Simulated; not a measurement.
# Er2Cl2O4H4, r2SCAN: a self-consistent calculation at fixed positions

Program: an electronic-structure code (development build), plane waves with its own PAW datasets. The cell is strained, with displaced atoms. It was generated, and needn't be a real material.

## Input

Lengths are in Å, energies in eV and positions fractional. Keys for the starting density, mixing and convergence are left out.

```yaml
crystal:
  lattice:
    - [6.274083, 0.161782, 0.023907]
    - [0.093571, 3.57209, 0.004201]
    - [-1.841543, -0.040715, 5.952875]
  atoms:
    - { symbol: Er, position: [0.269291, 0.25947, 0.101794] }
    - { symbol: Er, position: [0.737296, 0.759061, 0.890792] }
    - { symbol: Cl, position: [0.237781, 0.718213, 0.428528] }
    - { symbol: Cl, position: [0.753472, 0.222938, 0.584532] }
    - { symbol: O, position: [0.081281, 0.749638, 0.895604] }
    - { symbol: O, position: [0.885335, 0.257223, 0.098832] }
    - { symbol: H, position: [0.136474, 0.76381, 0.769677] }
    - { symbol: H, position: [0.877672, 0.251745, 0.243842] }
    - { symbol: O, position: [0.558929, 0.772165, 0.159622] }
    - { symbol: O, position: [0.44603, 0.286047, 0.841324] }
    - { symbol: H, position: [0.671537, 0.758072, 0.290077] }
    - { symbol: H, position: [0.325404, 0.25407, 0.71149] }
kpoints:
  mp_grid: { grid: [3, 5, 3], shift: [0.5, 0.0, 0.0] }
magnetization:
  spin_polarized: false
scf:
  occupations: { method: fermi_dirac }
  lower_state_search: standard
hamiltonian:
  pseudopotentials: { kind: paw }
  xc: r2scan
basis:
  ecutwfc: 500
```

## Result

- Free energy: -28711.8611 eV per cell, -2392.6551 eV per atom (its zero depends on the PAW datasets)
- Energy extrapolated to zero smearing: -28711.4679 eV per cell
- Valence electrons: 86
- k-points at the start of the run: 23
- Spin: not polarised

Electrons near each atom are the smooth valence density's integral over a sphere (radii in Å: Er 1.40, Cl 1.28, O 0.95, H 0.66). The spheres may overlap, only waves up to 11 Å⁻¹ are summed, and the values aren't ionic charges.

| Atom | Electrons |
|---|---|
| Er 1 | 19.94 |
| Er 2 | 20.06 |
| Cl 3 | 6.30 |
| Cl 4 | 6.33 |
| O 5 | 5.99 |
| O 6 | 5.99 |
| H 7 | 1.10 |
| H 8 | 1.19 |
| O 9 | 5.95 |
| O 10 | 5.92 |
| H 11 | 1.23 |
| H 12 | 1.13 |

Long-wave Fourier components of the smooth valence density, as the integral over the cell of the density times exp(-iG·r), in electrons:

| h k l | d, Å | Re | Im |
|---|---|---|---|
| 1 0 0 | 5.995 | -4.41 | 1.20 |
| 0 0 1 | 5.960 | 34.7 | 1.25 |
| 1 0 -1 | 5.022 | 16.7 | -0.10 |
| 1 0 1 | 3.719 | -17.2 | 1.22 |
| 0 1 0 | 3.568 | -0.79 | 0.05 |
| 1 1 0 | 3.136 | -19.8 | 4.90 |
| 0 1 1 | 3.064 | -12.7 | -0.20 |
| 2 0 -1 | 3.060 | -13.2 | 1.61 |
| 0 1 -1 | 3.059 | 12.1 | -0.99 |
| 1 0 -2 | 3.046 | 19.3 | -2.72 |
| 1 -1 0 | 3.001 | 20.0 | 2.21 |
| 2 0 0 | 2.998 | -26.0 | 1.17 |
| 0 0 2 | 2.980 | 7.85 | 0.15 |
| 1 1 -1 | 2.966 | -14.7 | 0.26 |

This state isn't known to be the ground state. Spin polarisation was switched off, and a magnetic state may lie much lower.
